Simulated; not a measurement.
# F14I2, a composed functional: a self-consistent calculation at fixed positions

Program: an electronic-structure code (development build), plane waves with its own PAW datasets. The cell is strained, with displaced atoms. It was generated, and needn't be a real material.

## Input

Lengths are in Å, energies in eV and positions fractional. Keys for the starting density, mixing and convergence are left out.

```yaml
crystal:
  lattice:
    - [-8.688317, -0.064064, -0.141422]
    - [0.017167, -4.331815, 3.305184]
    - [0.082184, 4.281483, 3.232473]
  atoms:
    - { symbol: F, position: [0.926395, 0.151059, 0.33621] }
    - { symbol: F, position: [0.071807, 0.323015, 0.146344] }
    - { symbol: F, position: [0.571435, 0.67236, 0.850637] }
    - { symbol: F, position: [0.426726, 0.837448, 0.668102] }
    - { symbol: I, position: [0.987522, 0.987311, 0.007174] }
    - { symbol: I, position: [0.505341, 0.495941, 0.507726] }
    - { symbol: F, position: [0.173974, 0.909802, 0.144999] }
    - { symbol: F, position: [0.837313, 0.160152, 0.912876] }
    - { symbol: F, position: [0.32749, 0.403214, 0.658661] }
    - { symbol: F, position: [0.661716, 0.652609, 0.398326] }
    - { symbol: F, position: [0.000362, 0.302816, 0.300631] }
    - { symbol: F, position: [0.494719, 0.797027, 0.775975] }
    - { symbol: F, position: [0.876859, 0.940586, 0.257044] }
    - { symbol: F, position: [0.121146, 0.249334, 0.944352] }
    - { symbol: F, position: [0.61697, 0.427316, 0.749463] }
    - { symbol: F, position: [0.383873, 0.758592, 0.440913] }
kpoints:
  mp_grid: { grid: [2, 4, 4], shift: [0.0, 0.0, 0.0] }
magnetization:
  spin_polarized: false
scf:
  occupations: { method: fermi_dirac }
  lower_state_search: "off"
hamiltonian:
  pseudopotentials: { kind: paw }
  xc: { exchange: { pbe: 0.23, slater: 0.77 }, correlation: lyp }
basis:
  ecutwfc: 420
```

## Result

- Free energy: -25612.1681 eV per cell, -1600.7605 eV per atom (its zero depends on the PAW datasets)
- Energy extrapolated to zero smearing: -25612.0538 eV per cell
- Valence electrons: 132
- k-points at the start of the run: 20
- Spin: not polarised

Electrons near each atom are the smooth valence density's integral over a sphere (radii in Å: F 0.96, I 1.40). The spheres may overlap, only waves up to 11 Å⁻¹ are summed, and the values aren't ionic charges.

| Atom | Electrons |
|---|---|
| F 1 | 8.92 |
| F 2 | 9.19 |
| F 3 | 8.34 |
| F 4 | 10.15 |
| I 5 | 17.54 |
| I 6 | 17.50 |
| F 7 | 6.76 |
| F 8 | 6.84 |
| F 9 | 6.73 |
| F 10 | 6.80 |
| F 11 | 9.29 |
| F 12 | 10.72 |
| F 13 | 7.68 |
| F 14 | 7.70 |
| F 15 | 7.21 |
| F 16 | 7.47 |

Long-wave Fourier components of the smooth valence density, as its integral over the cell times exp(-iG·r), in electrons:

| h k l | d, Å | Re | Im |
|---|---|---|---|
| 1 0 0 | 8.684 | -0.39 | 1.05 |
| 0 1 0 | 5.247 | 1.26 | 0.06 |
| 0 0 1 | 5.165 | 0.79 | 0.05 |
| 1 -1 0 | 4.524 | 39.0 | 36.7 |
| 1 0 -1 | 4.507 | 38.5 | 37.6 |
| 1 1 0 | 4.460 | 38.6 | -36.0 |
| 1 0 1 | 4.374 | 40.7 | -37.3 |
| 2 0 0 | 4.342 | 40.6 | 1.67 |
| 0 1 -1 | 4.306 | 37.8 | 1.85 |
| 1 1 -1 | 3.881 | -2.31 | 1.19 |
| 1 -1 1 | 3.834 | 4.01 | -0.86 |
| 2 0 -1 | 3.381 | -2.58 | -15.4 |
| 2 -1 0 | 3.372 | 2.61 | 18.6 |
| 2 1 0 | 3.319 | -3.20 | 20.4 |

This state isn't known to be the ground state.
